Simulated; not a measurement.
# K2Nd2S4, PBE +U: a self-consistent calculation at fixed positions

Program: an electronic-structure code (development build), plane waves with its own PAW datasets. The cell matches entry 2020009 of the Crystallography Open Database, at 1.020 times its volume per atom.

## Input

Lengths are in Å, energies in eV and positions fractional. Keys for the starting density, mixing and convergence are left out.

```yaml
crystal:
  lattice:
    - [0.0, 2.41954225, 14.69853189]
    - [4.19076702, 0.0, 0.0]
    - [0.0, -2.41954225, 7.34926594]
  atoms:
    - { symbol: K, position: [0.0, 0.0, 0.0], spin: 0.0 }
    - { symbol: K, position: [0.5, 0.5, 0.0], spin: 0.0 }
    - { symbol: Nd, position: [0.0, 0.5, 0.5], spin: 3.0 }
    - { symbol: Nd, position: [0.5, 0.0, 0.5], spin: -3.0 }
    - { symbol: S, position: [0.23595, 0.0, 0.23595], spin: 0.0 }
    - { symbol: S, position: [0.73595, 0.5, 0.23595], spin: 0.0 }
    - { symbol: S, position: [0.26405, 0.5, 0.76405], spin: 0.0 }
    - { symbol: S, position: [0.76405, 0.0, 0.76405], spin: 0.0 }
kpoints:
  mp_grid: { grid: [3, 4, 5], shift: [0.5, 0.0, 0.5] }
magnetization:
  spin_polarized: true
scf:
  occupations: { method: fermi_dirac }
hamiltonian:
  pseudopotentials: { kind: paw }
  xc: pbe
  hubbard:
    projectors: all-electron-ortho-atomic
    sites: [{ species: Nd, l: f, u_eff: 6.65 }]
basis:
  ecutwfc: 420
```

## Result

- Free energy: -21359.3029 eV per cell, -2669.9129 eV per atom (its zero depends on the PAW datasets)
- Energy extrapolated to zero smearing: -21359.3029 eV per cell
- Valence electrons: 70
- k-points at the start of the run: 31 (the crystal's symmetry wasn't imposed)
- Spin: collinear
- Total spin moment of the cell: about 0.0 μB

Electrons near each atom are the smooth valence density's integral over a sphere (radii in Å: K 1.40, Nd 1.40, S 1.32). The spheres may overlap, only waves up to 11 Å⁻¹ are summed, and the values aren't ionic charges. The spin moments are the program's own, from other spheres that don't overlap.

| Atom | Electrons | Spin moment, μB |
|---|---|---|
| K 1 | 7.85 | 0.00 |
| K 2 | 7.85 | 0.00 |
| Nd 3 | 11.38 | 2.98 |
| Nd 4 | 11.38 | -2.98 |
| S 5 | 5.37 | -0.01 |
| S 6 | 5.37 | 0.01 |
| S 7 | 5.37 | 0.01 |
| S 8 | 5.37 | -0.01 |

Long-wave Fourier components of the smooth valence density, as its integral over the cell times exp(-iG·r), in electrons:

| h k l | d, Å | Re | Im |
|---|---|---|---|
| 2 0 1 | 7.349 | -13.7 | 0.00 |
| 4 0 2 | 3.675 | 15.5 | 0.00 |
| 0 0 1 | 3.581 | -2.74 | 0.00 |
| 1 1 0 | 3.581 | -2.74 | 0.00 |
| 1 -1 0 | 3.581 | -2.74 | 0.00 |
| 2 0 0 | 3.447 | 13.3 | 0.00 |
| 1 1 1 | 3.447 | 13.3 | 0.00 |
| 1 -1 1 | 3.447 | 13.3 | 0.00 |
| 2 0 2 | 3.031 | 33.7 | 0.00 |
| 3 1 1 | 3.031 | 33.7 | 0.00 |
| 3 -1 1 | 3.031 | 33.7 | 0.00 |
| 4 0 1 | 2.802 | 1.65 | 0.00 |
| 3 1 2 | 2.802 | 1.65 | 0.00 |
| 3 -1 2 | 2.802 | 1.65 | 0.00 |

This state isn't known to be the ground state. An open f shell has many self-consistent states, and a run often ends in a higher one.
